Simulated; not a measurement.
# BiRb2NaF6, a composed functional: a self-consistent calculation at fixed positions

Program: an electronic-structure code (development build), plane waves with its own PAW datasets. The cell is strained, with displaced atoms. It was generated, and needn't be a real material.

## Input

Lengths are in Å, energies in eV and positions fractional. Keys for the starting density, mixing and convergence are left out.

```yaml
crystal:
  lattice:
    - [-0.049506, 4.541035, 4.452148]
    - [4.406994, 0.029684, 4.372959]
    - [4.507575, 4.562427, -0.070897]
  atoms:
    - { symbol: Bi, position: [0.979095, 0.993826, 0.002983] }
    - { symbol: Rb, position: [0.267992, 0.255668, 0.239826] }
    - { symbol: Rb, position: [0.769657, 0.766676, 0.708629] }
    - { symbol: Na, position: [0.458641, 0.488702, 0.52423] }
    - { symbol: F, position: [0.764965, 0.219057, 0.240529] }
    - { symbol: F, position: [0.251956, 0.757264, 0.247367] }
    - { symbol: F, position: [0.262311, 0.755255, 0.749386] }
    - { symbol: F, position: [0.782238, 0.216536, 0.743798] }
    - { symbol: F, position: [0.223208, 0.232258, 0.786854] }
    - { symbol: F, position: [0.761509, 0.753592, 0.2527] }
kpoints:
  mp_grid: { grid: [4, 4, 4], shift: [0.5, 0.5, 0.0] }
magnetization:
  spin_polarized: false
scf:
  occupations: { method: cold, width: 0.0612 }
  lower_state_search: "off"
hamiltonian:
  pseudopotentials: { kind: paw }
  xc: { exchange: r2scan, correlation: pbesol }
basis:
  ecutwfc: 500
```

## Result

- Free energy: -25363.4410 eV per cell, -2536.3441 eV per atom (its zero depends on the PAW datasets)
- Energy extrapolated to zero smearing: -25363.4410 eV per cell
- Valence electrons: 84
- k-points at the start of the run: 32
- Spin: not polarised

Electrons near each atom are the smooth valence density's integral over a sphere (radii in Å: Bi 1.40, Rb 1.40, Na 1.40, F 0.96). The spheres may overlap, only waves up to 11 Å⁻¹ are summed, and the values aren't ionic charges.

| Atom | Electrons |
|---|---|
| Bi 1 | 12.96 |
| Rb 2 | 7.45 |
| Rb 3 | 7.46 |
| Na 4 | 8.40 |
| F 5 | 6.78 |
| F 6 | 6.74 |
| F 7 | 6.76 |
| F 8 | 6.78 |
| F 9 | 6.77 |
| F 10 | 6.79 |

Long-wave Fourier components of the smooth valence density, as its integral over the cell times exp(-iG·r), in electrons:

| h k l | d, Å | Re | Im |
|---|---|---|---|
| 0 0 1 | 5.257 | 4.07 | 0.59 |
| 1 0 0 | 5.225 | 6.80 | -0.73 |
| 1 1 1 | 5.146 | 6.55 | 0.28 |
| 0 1 0 | 5.101 | 8.06 | 0.27 |
| 1 0 1 | 4.537 | 19.0 | 0.80 |
| 0 1 1 | 4.480 | 19.0 | -2.56 |
| 1 1 0 | 4.446 | 18.9 | 4.93 |
| 1 0 -1 | 3.210 | 12.1 | -0.64 |
| 1 1 2 | 3.206 | 12.5 | -0.31 |
| 2 1 1 | 3.179 | 11.7 | 4.26 |
| 0 1 -1 | 3.172 | 12.5 | -2.00 |
| 1 -1 0 | 3.170 | 13.1 | 5.64 |
| 1 2 1 | 3.104 | 12.2 | 2.02 |
| 1 0 2 | 2.743 | 2.80 | 1.10 |

This state isn't known to be the ground state.
